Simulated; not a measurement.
# MnO3Sr2, LDA: a self-consistent calculation at fixed positions

Program: an electronic-structure code (development build), plane waves with its own PAW datasets. The cell is a known structure type with other elements put in, at an estimated volume. It was generated, and needn't be a real material.

## Input

Lengths are in Å, energies in eV and positions fractional. Keys for the starting density, mixing and convergence are left out.

```yaml
crystal:
  lattice:
    - [2.55798706, 2.41209354, 0.0]
    - [2.55798706, -2.41209354, 0.0]
    - [1.62496466, 0.0, -11.36073634]
  atoms:
    - { symbol: Mn, position: [0.702, 0.702, 0.495] }
    - { symbol: O, position: [0.183, 0.183, 0.503] }
    - { symbol: O, position: [0.837, 0.837, 0.323] }
    - { symbol: Sr, position: [0.312, 0.312, 0.273] }
    - { symbol: Sr, position: [0.182, 0.182, 0.719] }
    - { symbol: O, position: [0.718, 0.718, 0.662] }
kpoints:
  mp_grid: { grid: [5, 5, 2], shift: [0.5, 0.5, 0.0] }
magnetization:
  spin_polarized: false
scf:
  occupations: { method: cold, width: 0.0158 }
  lower_state_search: "off"
hamiltonian:
  pseudopotentials: { kind: paw }
  xc: lda
basis:
  ecutwfc: 420
```

## Result

- Free energy: -12396.9718 eV per cell, -2066.1620 eV per atom (its zero depends on the PAW datasets)
- Energy extrapolated to zero smearing: -12396.9716 eV per cell
- Valence electrons: 53
- k-points at the start of the run: 18
- Spin: not polarised

Electrons near each atom are the smooth valence density's integral over a sphere (radii in Å: Mn 1.40, O 0.95, Sr 1.40). The spheres may overlap, only waves up to 11 Å⁻¹ are summed, and the values aren't ionic charges.

| Atom | Electrons |
|---|---|
| Mn 1 | 14.32 |
| O 2 | 5.43 |
| O 3 | 5.61 |
| Sr 4 | 8.12 |
| Sr 5 | 8.12 |
| O 6 | 5.61 |

Long-wave Fourier components of the smooth valence density, as its integral over the cell times exp(-iG·r), in electrons:

| h k l | d, Å | Re | Im |
|---|---|---|---|
| 0 0 1 | 11.361 | -29.4 | -0.70 |
| 0 0 2 | 5.680 | -1.51 | -0.66 |
| 0 0 3 | 3.787 | -0.47 | 1.11 |
| 0 1 0 | 3.493 | 0.46 | 5.27 |
| 1 0 0 | 3.493 | 0.46 | 5.27 |
| 0 1 1 | 3.434 | 0.53 | -7.62 |
| 1 0 1 | 3.434 | 0.53 | -7.62 |
| 0 1 -1 | 3.251 | 0.57 | -9.67 |
| 1 0 -1 | 3.251 | 0.57 | -9.67 |
| 0 1 2 | 3.114 | -2.65 | 10.9 |
| 1 0 2 | 3.114 | -2.65 | 10.9 |
| 0 1 -2 | 2.854 | -2.05 | 7.81 |
| 1 0 -2 | 2.854 | -2.05 | 7.81 |
| 0 0 4 | 2.840 | 17.4 | 0.93 |

This state isn't known to be the ground state.
